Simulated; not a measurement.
# Eu2S2, r2SCAN +U: a self-consistent calculation at fixed positions

Program: an electronic-structure code (development build), plane waves with its own PAW datasets. The cell matches entry 9008632 of the Crystallography Open Database, at 0.984 times its volume per atom.

## Input

Lengths are in Å, energies in eV and positions fractional. Keys for the starting density, mixing and convergence are left out.

```yaml
crystal:
  lattice:
    - [2.96220597, 5.92441195, 2.96220597]
    - [2.96220597, 0.0, 2.96220597]
    - [-2.96220597, 0.0, 2.96220597]
  atoms:
    - { symbol: Eu, position: [0.0, 0.0, 0.0] }
    - { symbol: Eu, position: [0.5, 0.0, 0.5] }
    - { symbol: S, position: [0.0, 0.5, 0.5] }
    - { symbol: S, position: [0.5, 0.5, 0.0] }
kpoints:
  mp_grid: { grid: [3, 5, 4], shift: [0.0, 0.5, 0.5] }
magnetization:
  spin_polarized: true
scf:
  occupations: { method: fermi_dirac }
hamiltonian:
  pseudopotentials: { kind: paw }
  xc: r2scan
  hubbard:
    projectors: all-electron-ortho-atomic
    sites: [{ species: Eu, l: f, u_eff: 5.07 }]
basis:
  ecutwfc: 500
```

## Result

- Free energy: -19381.4081 eV per cell, -4845.3520 eV per atom (its zero depends on the PAW datasets)
- Energy extrapolated to zero smearing: -19381.4080 eV per cell
- Valence electrons: 46
- k-points at the start of the run: 16
- Spin: collinear
- Total spin moment of the cell: about 14.0 μB

Electrons near each atom are the smooth valence density's integral over a sphere (radii in Å: Eu 1.40, S 1.32). The spheres may overlap, only waves up to 11 Å⁻¹ are summed, and the values aren't ionic charges. The spin moments are the program's own, from other spheres that don't overlap.

| Atom | Electrons | Spin moment, μB |
|---|---|---|
| Eu 1 | 14.86 | 6.89 |
| Eu 2 | 14.86 | 6.89 |
| S 3 | 5.42 | -0.07 |
| S 4 | 5.42 | -0.07 |

Long-wave Fourier components of the smooth valence density, as its integral over the cell times exp(-iG·r), in electrons:

| h k l | d, Å | Re | Im |
|---|---|---|---|
| 0 1 0 | 3.421 | 15.1 | 0.00 |
| 1 0 1 | 3.421 | 15.1 | 0.00 |
| 1 0 -1 | 3.421 | 15.1 | 0.00 |
| 2 1 0 | 3.421 | 15.1 | 0.00 |
| 2 0 0 | 2.962 | 24.8 | 0.00 |
| 1 1 1 | 2.962 | 24.8 | 0.00 |
| 1 1 -1 | 2.962 | 24.8 | 0.00 |
| 1 -1 1 | 2.095 | 15.0 | 0.00 |
| 1 -1 -1 | 2.095 | 15.0 | 0.00 |
| 3 1 1 | 2.095 | 15.0 | 0.00 |
| 3 1 -1 | 2.095 | 15.0 | 0.00 |
| 0 0 2 | 2.095 | 15.0 | 0.00 |
| 2 2 0 | 2.095 | 15.0 | 0.00 |
| 3 0 -1 | 1.786 | 9.32 | 0.00 |

This state isn't known to be the ground state.
